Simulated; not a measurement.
# Se6Cl2Ag2Dy4, a composed functional: a self-consistent calculation at fixed positions

Program: an electronic-structure code (development build), plane waves with its own PAW datasets. The cell is a known structure type with other elements put in, at an estimated volume. It was generated, and needn't be a real material.

## Input

Lengths are in Å, energies in eV and positions fractional. Keys for the starting density, mixing and convergence are left out.

```yaml
crystal:
  lattice:
    - [7.841543, 0.0, 0.0]
    - [0.0, 4.038584, 0.0]
    - [-2.680638, 0.0, 10.617129]
  atoms:
    - { symbol: Se, position: [0.04734, 0.25, 0.1522] }
    - { symbol: Se, position: [0.95266, 0.75, 0.8478] }
    - { symbol: Se, position: [0.20156, 0.25, 0.66381] }
    - { symbol: Se, position: [0.79844, 0.75, 0.33619] }
    - { symbol: Cl, position: [0.5955, 0.25, 0.8998] }
    - { symbol: Cl, position: [0.4045, 0.75, 0.1002] }
    - { symbol: Ag, position: [0.04709, 0.25, 0.41366] }
    - { symbol: Ag, position: [0.95291, 0.75, 0.58634] }
    - { symbol: Se, position: [0.69322, 0.25, 0.587] }
    - { symbol: Se, position: [0.30678, 0.75, 0.413] }
    - { symbol: Dy, position: [0.53023, 0.25, 0.3434] }
    - { symbol: Dy, position: [0.46977, 0.75, 0.6566] }
    - { symbol: Dy, position: [0.18924, 0.25, 0.93262] }
    - { symbol: Dy, position: [0.81076, 0.75, 0.06738] }
kpoints:
  mp_grid: { grid: [3, 5, 2], shift: [0.5, 0.0, 0.5] }
magnetization:
  spin_polarized: false
scf:
  occupations: { method: fermi_dirac }
  lower_state_search: "off"
hamiltonian:
  pseudopotentials: { kind: paw }
  xc: { exchange: { rpbe: 0.33, rpw86: 0.67 }, correlation: pbe }
basis:
  ecutwfc: 420
```

## Result

- Free energy: -93007.0440 eV per cell, -6643.3603 eV per atom (its zero depends on the PAW datasets)
- Energy extrapolated to zero smearing: -93005.5615 eV per cell
- Valence electrons: 228
- k-points at the start of the run: 9
- Spin: not polarised

Electrons near each atom are the smooth valence density's integral over a sphere (radii in Å: Se 1.40, Cl 1.28, Ag 1.40, Dy 1.40). The spheres may overlap, only waves up to 11 Å⁻¹ are summed, and the values aren't ionic charges.

| Atom | Electrons |
|---|---|
| Se 1 | 15.12 |
| Se 2 | 15.12 |
| Se 3 | 15.11 |
| Se 4 | 15.11 |
| Cl 5 | 6.23 |
| Cl 6 | 6.23 |
| Ag 7 | 17.97 |
| Ag 8 | 17.97 |
| Se 9 | 15.13 |
| Se 10 | 15.13 |
| Dy 11 | 17.86 |
| Dy 12 | 17.86 |
| Dy 13 | 17.85 |
| Dy 14 | 17.85 |

Long-wave Fourier components of the smooth valence density, as its integral over the cell times exp(-iG·r), in electrons:

| h k l | d, Å | Re | Im |
|---|---|---|---|
| 0 0 1 | 10.617 | -31.5 | 0.00 |
| 1 0 0 | 7.603 | 28.5 | 0.00 |
| 1 0 -1 | 7.053 | 3.00 | 0.00 |
| 1 0 1 | 5.570 | 26.8 | 0.00 |
| 0 0 2 | 5.309 | 18.5 | 0.00 |
| 1 0 -2 | 4.960 | 3.43 | 0.00 |
| 1 0 2 | 3.925 | 24.0 | 0.00 |
| 2 0 -1 | 3.894 | -19.1 | 0.00 |
| 2 0 0 | 3.801 | 15.0 | 0.00 |
| 0 1 1 | 3.775 | -7.70 | 0.00 |
| 0 1 -1 | 3.775 | 7.70 | 0.00 |
| 1 1 0 | 3.567 | -31.5 | 0.00 |
| 1 -1 0 | 3.567 | 31.5 | 0.00 |
| 1 0 -3 | 3.559 | -25.9 | 0.00 |

This state isn't known to be the ground state.
